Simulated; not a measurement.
# Lu2Si2Au2, r2SCAN: a self-consistent calculation at fixed positions

Program: an electronic-structure code (development build), plane waves with its own PAW datasets. The cell is strained, with displaced atoms. It was generated, and needn't be a real material.

## Input

Lengths are in Å, energies in eV and positions fractional. Keys for the starting density, mixing and convergence are left out.

```yaml
crystal:
  lattice:
    - [2.196487, 3.748955, 0.023405]
    - [-2.174435, 3.736223, 0.036898]
    - [-0.022614, 0.058347, 7.265431]
  atoms:
    - { symbol: Lu, position: [0.015577, 0.949408, 0.963301] }
    - { symbol: Lu, position: [0.054221, 0.052965, 0.483682] }
    - { symbol: Si, position: [0.248768, 0.384621, 0.306467] }
    - { symbol: Si, position: [0.283728, 0.34433, 0.730895] }
    - { symbol: Au, position: [0.687704, 0.631692, 0.226605] }
    - { symbol: Au, position: [0.584341, 0.732036, 0.765304] }
kpoints:
  mp_grid: { grid: [5, 5, 3], shift: [0.5, 0.0, 0.0] }
magnetization:
  spin_polarized: false
scf:
  occupations: { method: fermi_dirac }
  lower_state_search: "off"
hamiltonian:
  pseudopotentials: { kind: paw }
  xc: r2scan
basis:
  ecutwfc: 500
```

## Result

- Free energy: -57094.8329 eV per cell, -9515.8055 eV per atom (its zero depends on the PAW datasets)
- Energy extrapolated to zero smearing: -57094.8059 eV per cell
- Valence electrons: 96
- k-points at the start of the run: 38
- Spin: not polarised

Electrons near each atom are the smooth valence density's integral over a sphere (radii in Å: Lu 1.40, Si 1.40, Au 1.40). The spheres may overlap, only waves up to 11 Å⁻¹ are summed, and the values aren't ionic charges.

| Atom | Electrons |
|---|---|
| Lu 1 | 22.89 |
| Lu 2 | 23.11 |
| Si 3 | 3.80 |
| Si 4 | 3.61 |
| Au 5 | 18.13 |
| Au 6 | 18.21 |

Long-wave Fourier components of the smooth valence density, as the integral over the cell of the density times exp(-iG·r), in electrons:

| h k l | d, Å | Re | Im |
|---|---|---|---|
| 0 0 1 | 7.265 | 2.17 | 3.15 |
| 1 0 0 | 3.784 | 19.8 | 7.81 |
| 0 1 0 | 3.765 | 23.2 | 21.0 |
| 1 1 0 | 3.742 | 19.7 | -30.4 |
| 0 0 2 | 3.632 | 6.42 | 11.8 |
| 0 1 1 | 3.361 | -6.29 | 24.3 |
| 1 0 1 | 3.360 | 3.91 | 3.34 |
| 1 0 -1 | 3.352 | -6.41 | 11.6 |
| 1 1 1 | 3.349 | 0.40 | 14.6 |
| 0 1 -1 | 3.324 | 3.75 | 5.05 |
| 1 1 -1 | 3.305 | 4.29 | 9.12 |
| 0 1 2 | 2.632 | 35.7 | -5.74 |
| 1 1 2 | 2.628 | 34.1 | 20.3 |
| 1 0 2 | 2.624 | 44.9 | -10.0 |

This state isn't known to be the ground state.
